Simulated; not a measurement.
# Cs2WCl6Na, a composed functional: a self-consistent calculation at fixed positions

Program: an electronic-structure code (development build), plane waves with its own PAW datasets. The cell is a known structure type with other elements put in, at an estimated volume. It was generated, and needn't be a real material.

## Input

Lengths are in Å, energies in eV and positions fractional. Keys for the starting density, mixing and convergence are left out.

```yaml
crystal:
  lattice:
    - [0.0, 5.156928, 5.156928]
    - [5.156928, 0.0, 5.156928]
    - [5.156928, 5.156928, 0.0]
  atoms:
    - { symbol: Cs, position: [0.75, 0.75, 0.75] }
    - { symbol: Cs, position: [0.25, 0.25, 0.25] }
    - { symbol: W, position: [0.5, 0.5, 0.5] }
    - { symbol: Cl, position: [0.26496, 0.73504, 0.73504] }
    - { symbol: Cl, position: [0.73504, 0.26496, 0.73504] }
    - { symbol: Cl, position: [0.73504, 0.26496, 0.26496] }
    - { symbol: Cl, position: [0.26496, 0.73504, 0.26496] }
    - { symbol: Cl, position: [0.73504, 0.73504, 0.26496] }
    - { symbol: Cl, position: [0.26496, 0.26496, 0.73504] }
    - { symbol: Na, position: [0.0, 0.0, 0.0] }
kpoints:
  mp_grid: { grid: [3, 3, 3], shift: [0.0, 0.0, 0.0] }
magnetization:
  spin_polarized: false
scf:
  occupations: { method: fermi_dirac, width: 0.0712 }
  lower_state_search: "off"
hamiltonian:
  pseudopotentials: { kind: paw }
  xc: { exchange: r2scan, correlation: pbe }
basis:
  ecutwfc: 500
```

## Result

- Free energy: -29772.8992 eV per cell, -2977.2899 eV per atom (its zero depends on the PAW datasets)
- Energy extrapolated to zero smearing: -29772.7899 eV per cell
- Valence electrons: 83
- k-points at the start of the run: 4
- Spin: not polarised

Electrons near each atom are the smooth valence density's integral over a sphere (radii in Å: Cs 1.40, W 1.40, Cl 1.28, Na 1.40). The spheres may overlap, only waves up to 11 Å⁻¹ are summed, and the values aren't ionic charges.

| Atom | Electrons |
|---|---|
| Cs 1 | 6.70 |
| Cs 2 | 6.70 |
| W 3 | 12.34 |
| Cl 4 | 6.32 |
| Cl 5 | 6.32 |
| Cl 6 | 6.32 |
| Cl 7 | 6.32 |
| Cl 8 | 6.32 |
| Cl 9 | 6.32 |
| Na 10 | 8.27 |

Long-wave Fourier components of the smooth valence density, as its integral over the cell times exp(-iG·r), in electrons:

| h k l | d, Å | Re | Im |
|---|---|---|---|
| 0 0 1 | 5.955 | -6.86 | 0.00 |
| 0 1 0 | 5.955 | -6.86 | 0.00 |
| 1 0 0 | 5.955 | -6.86 | 0.00 |
| 1 1 1 | 5.955 | -6.86 | 0.00 |
| 0 1 1 | 5.157 | 18.2 | 0.00 |
| 1 0 1 | 5.157 | 18.2 | 0.00 |
| 1 1 0 | 5.157 | 18.2 | 0.00 |
| 0 1 -1 | 3.647 | 15.5 | 0.00 |
| 1 0 -1 | 3.647 | 15.5 | 0.00 |
| 1 1 2 | 3.647 | 15.5 | 0.00 |
| 1 2 1 | 3.647 | 15.5 | 0.00 |
| 1 -1 0 | 3.647 | 15.5 | 0.00 |
| 2 1 1 | 3.647 | 15.5 | 0.00 |
| 0 1 2 | 3.110 | -0.17 | 0.00 |

This state isn't known to be the ground state.
